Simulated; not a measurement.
# Ru2, a composed functional: a self-consistent calculation at fixed positions

Program: an electronic-structure code (development build), plane waves with its own PAW datasets. The cell is a known structure type with other elements put in, then strained and with its atoms displaced. It was generated, and needn't be a real material.

## Input

Lengths are in Å, energies in eV and positions fractional. Keys for the starting density, mixing and convergence are left out.

```yaml
crystal:
  lattice:
    - [2.772321, -0.048355, 0.036484]
    - [-0.048355, 2.849166, 0.080942]
    - [0.036484, 0.080942, 2.90962]
  atoms:
    - { symbol: Ru, position: [0.980051, 0.990525, 0.007035] }
    - { symbol: Ru, position: [0.57034, 0.449179, 0.491047] }
kpoints:
  mp_grid: { grid: [6, 6, 6], shift: [0.0, 0.5, 0.5] }
magnetization:
  spin_polarized: false
scf:
  occupations: { method: gaussian, width: 0.0467 }
  lower_state_search: "off"
hamiltonian:
  pseudopotentials: { kind: paw }
  xc: { exchange: { pbe: 0.35, rpbe: 0.65 }, correlation: pbe }
basis:
  ecutwfc: 420
```

## Result

- Free energy: -11763.5242 eV per cell, -5881.7621 eV per atom (its zero depends on the PAW datasets)
- Energy extrapolated to zero smearing: -11763.5228 eV per cell
- Valence electrons: 32
- k-points at the start of the run: 108
- Spin: not polarised

Electrons near each atom are the smooth valence density's integral over a sphere (radii in Å: Ru 1.40). The spheres may overlap, only waves up to 11 Å⁻¹ are summed, and the values aren't ionic charges.

| Atom | Electrons |
|---|---|
| Ru 1 | 16.29 |
| Ru 2 | 16.29 |

Long-wave Fourier components of the smooth valence density, as its integral over the cell times exp(-iG·r), in electrons:

| h k l | d, Å | Re | Im |
|---|---|---|---|
| 0 0 1 | 2.905 | 0.01 | -0.95 |
| 0 1 0 | 2.845 | 0.46 | -2.37 |
| 1 0 0 | 2.770 | 0.80 | 5.01 |
| 0 1 1 | 2.093 | 12.0 | 2.38 |
| 1 0 1 | 2.033 | 11.4 | -1.75 |
| 1 -1 0 | 2.021 | 10.1 | -3.66 |
| 1 0 -1 | 1.978 | 10.5 | -1.75 |
| 0 1 -1 | 1.977 | 11.1 | 2.05 |
| 1 1 0 | 1.950 | 10.9 | 0.34 |
| 1 -1 -1 | 1.675 | 1.26 | 3.42 |
| 1 1 1 | 1.665 | -0.03 | 0.83 |
| 1 -1 1 | 1.643 | 0.92 | 2.59 |
| 1 1 -1 | 1.577 | -0.04 | 1.41 |
| 0 0 2 | 1.453 | 5.61 | 0.07 |

This state isn't known to be the ground state.
